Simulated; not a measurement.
# Sr2Mn2F6, r2SCAN: a self-consistent calculation at fixed positions

Program: an electronic-structure code (development build), plane waves with its own PAW datasets. The cell is a known structure type with other elements put in, at an estimated volume. It was generated, and needn't be a real material.

## Input

Lengths are in Å, energies in eV and positions fractional. Keys for the starting density, mixing and convergence are left out.

```yaml
crystal:
  lattice:
    - [3.94895672, 3.94895672, 0.0]
    - [0.0, 3.94895672, 3.94895672]
    - [3.94895672, 0.0, 3.94895672]
  atoms:
    - { symbol: Sr, position: [0.25, 0.25, 0.25] }
    - { symbol: Sr, position: [0.75, 0.75, 0.75] }
    - { symbol: Mn, position: [0.0, 0.0, 0.0], spin: 0.0 }
    - { symbol: Mn, position: [0.5, 0.5, 0.5], spin: 0.18 }
    - { symbol: F, position: [0.25, 0.75, 0.25] }
    - { symbol: F, position: [0.75, 0.25, 0.75] }
    - { symbol: F, position: [0.25, 0.25, 0.75] }
    - { symbol: F, position: [0.75, 0.75, 0.25] }
    - { symbol: F, position: [0.25, 0.75, 0.75] }
    - { symbol: F, position: [0.75, 0.25, 0.25] }
kpoints:
  mp_grid: { grid: [4, 4, 4], shift: [0.0, 0.0, 0.0] }
magnetization:
  spin_polarized: true
scf:
  occupations: { method: fermi_dirac, width: 0.019 }
hamiltonian:
  pseudopotentials: { kind: paw }
  xc: r2scan
basis:
  ecutwfc: 500
```

## Result

- Free energy: -19783.9799 eV per cell, -1978.3980 eV per atom (its zero depends on the PAW datasets)
- Energy extrapolated to zero smearing: -19783.9771 eV per cell
- Valence electrons: 92
- k-points at the start of the run: 36 (the crystal's symmetry wasn't imposed)
- Spin: collinear
- Total spin moment of the cell: about 9.2 μB

Electrons near each atom are the smooth valence density's integral over a sphere (radii in Å: Sr 1.40, Mn 1.40, F 0.96). The spheres may overlap, only waves up to 11 Å⁻¹ are summed, and the values aren't ionic charges. The spin moments are the program's own, from other spheres that don't overlap.

| Atom | Electrons | Spin moment, μB |
|---|---|---|
| Sr 1 | 8.09 | -0.01 |
| Sr 2 | 8.09 | -0.01 |
| Mn 3 | 15.17 | 3.75 |
| Mn 4 | 15.17 | 3.75 |
| F 5 | 6.82 | 0.09 |
| F 6 | 6.82 | 0.09 |
| F 7 | 6.82 | 0.09 |
| F 8 | 6.82 | 0.09 |
| F 9 | 6.82 | 0.09 |
| F 10 | 6.82 | 0.09 |

Long-wave Fourier components of the smooth valence density, as its integral over the cell times exp(-iG·r), in electrons:

| h k l | d, Å | Re | Im |
|---|---|---|---|
| 0 1 1 | 3.949 | 23.9 | 0.00 |
| 1 0 1 | 3.949 | 23.9 | 0.00 |
| 1 1 0 | 3.949 | 23.9 | 0.00 |
| 0 1 -1 | 2.792 | 18.0 | 0.00 |
| 1 0 -1 | 2.792 | 18.0 | 0.00 |
| 1 1 2 | 2.792 | 18.0 | 0.00 |
| 1 2 1 | 2.792 | 18.0 | 0.00 |
| 1 -1 0 | 2.792 | 18.0 | 0.00 |
| 2 1 1 | 2.792 | 18.0 | 0.00 |
| 0 0 2 | 2.280 | -16.1 | 0.00 |
| 0 2 0 | 2.280 | -16.1 | 0.00 |
| 2 0 0 | 2.280 | -16.1 | 0.00 |
| 2 2 2 | 2.280 | -16.1 | 0.00 |
| 0 2 2 | 1.974 | 43.6 | 0.00 |

This state isn't known to be the ground state.
